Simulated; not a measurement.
# Ru8La4, r2SCAN: a self-consistent calculation at fixed positions

Program: an electronic-structure code (development build), plane waves with its own PAW datasets. The cell is a slab in vacuum. It was generated, and needn't be a real material.

## Input

Lengths are in Å, energies in eV and positions fractional. Keys for the starting density, mixing and convergence are left out.

```yaml
crystal:
  lattice:
    - [5.423148, 0.0, 0.0]
    - [-0.117639, -5.420926, 0.0]
    - [0.0, 0.0, 15.825186]
  atoms:
    - { symbol: Ru, position: [0.527945, 0.720134, 0.021499] }
    - { symbol: Ru, position: [0.057216, 0.201016, 0.280703] }
    - { symbol: Ru, position: [0.823598, 0.951048, 0.150822] }
    - { symbol: Ru, position: [0.297249, 0.42698, 0.38291] }
    - { symbol: Ru, position: [0.597439, 0.184081, 0.022176] }
    - { symbol: Ru, position: [0.036522, 0.68808, 0.261435] }
    - { symbol: Ru, position: [0.335739, 0.915686, 0.140819] }
    - { symbol: Ru, position: [0.790215, 0.469157, 0.407537] }
    - { symbol: La, position: [0.56178, 0.413731, 0.220274] }
    - { symbol: La, position: [0.091543, 0.950628, 0.450987] }
    - { symbol: La, position: [0.093602, 0.4339, 0.081644] }
    - { symbol: La, position: [0.578488, 0.92134, 0.338284] }
kpoints:
  mp_grid: { grid: [4, 4, 1], shift: [0.0, 0.0, 0.0] }
magnetization:
  spin_polarized: false
scf:
  occupations: { method: fermi_dirac }
  lower_state_search: "off"
hamiltonian:
  pseudopotentials: { kind: paw }
  xc: r2scan
basis:
  ecutwfc: 500
```

## Result

- Free energy: -72177.7732 eV per cell, -6014.8144 eV per atom (its zero depends on the PAW datasets)
- Energy extrapolated to zero smearing: -72177.4869 eV per cell
- Valence electrons: 172
- k-points at the start of the run: 10
- Spin: not polarised

Electrons near each atom are the smooth valence density's integral over a sphere (radii in Å: Ru 1.40, La 1.40). The spheres may overlap, only waves up to 11 Å⁻¹ are summed, and the values aren't ionic charges.

| Atom | Electrons |
|---|---|
| Ru 1 | 15.04 |
| Ru 2 | 15.27 |
| Ru 3 | 15.11 |
| Ru 4 | 15.23 |
| Ru 5 | 14.96 |
| Ru 6 | 15.18 |
| Ru 7 | 15.17 |
| Ru 8 | 15.00 |
| La 9 | 8.38 |
| La 10 | 8.28 |
| La 11 | 8.26 |
| La 12 | 8.39 |

Long-wave Fourier components of the smooth valence density, as its integral over the cell times exp(-iG·r), in electrons:

| h k l | d, Å | Re | Im |
|---|---|---|---|
| 0 0 1 | 15.825 | 16.9 | -107 |
| 0 0 2 | 7.913 | -0.71 | 1.92 |
| 1 0 0 | 5.422 | -1.28 | 1.19 |
| 0 1 0 | 5.421 | 1.31 | 1.71 |
| 0 0 3 | 5.275 | 19.7 | -28.9 |
| 1 0 1 | 5.129 | -30.5 | -5.06 |
| 1 0 -1 | 5.129 | -21.8 | 21.4 |
| 0 1 1 | 5.128 | 21.5 | 6.86 |
| 0 1 -1 | 5.128 | 18.5 | 9.75 |
| 1 0 2 | 4.473 | -26.2 | 17.9 |
| 1 0 -2 | 4.473 | -31.5 | 1.36 |
| 0 1 2 | 4.472 | 9.36 | -29.8 |
| 0 1 -2 | 4.472 | -16.6 | 26.7 |
| 0 0 4 | 3.956 | -0.23 | -1.81 |

This state isn't known to be the ground state.
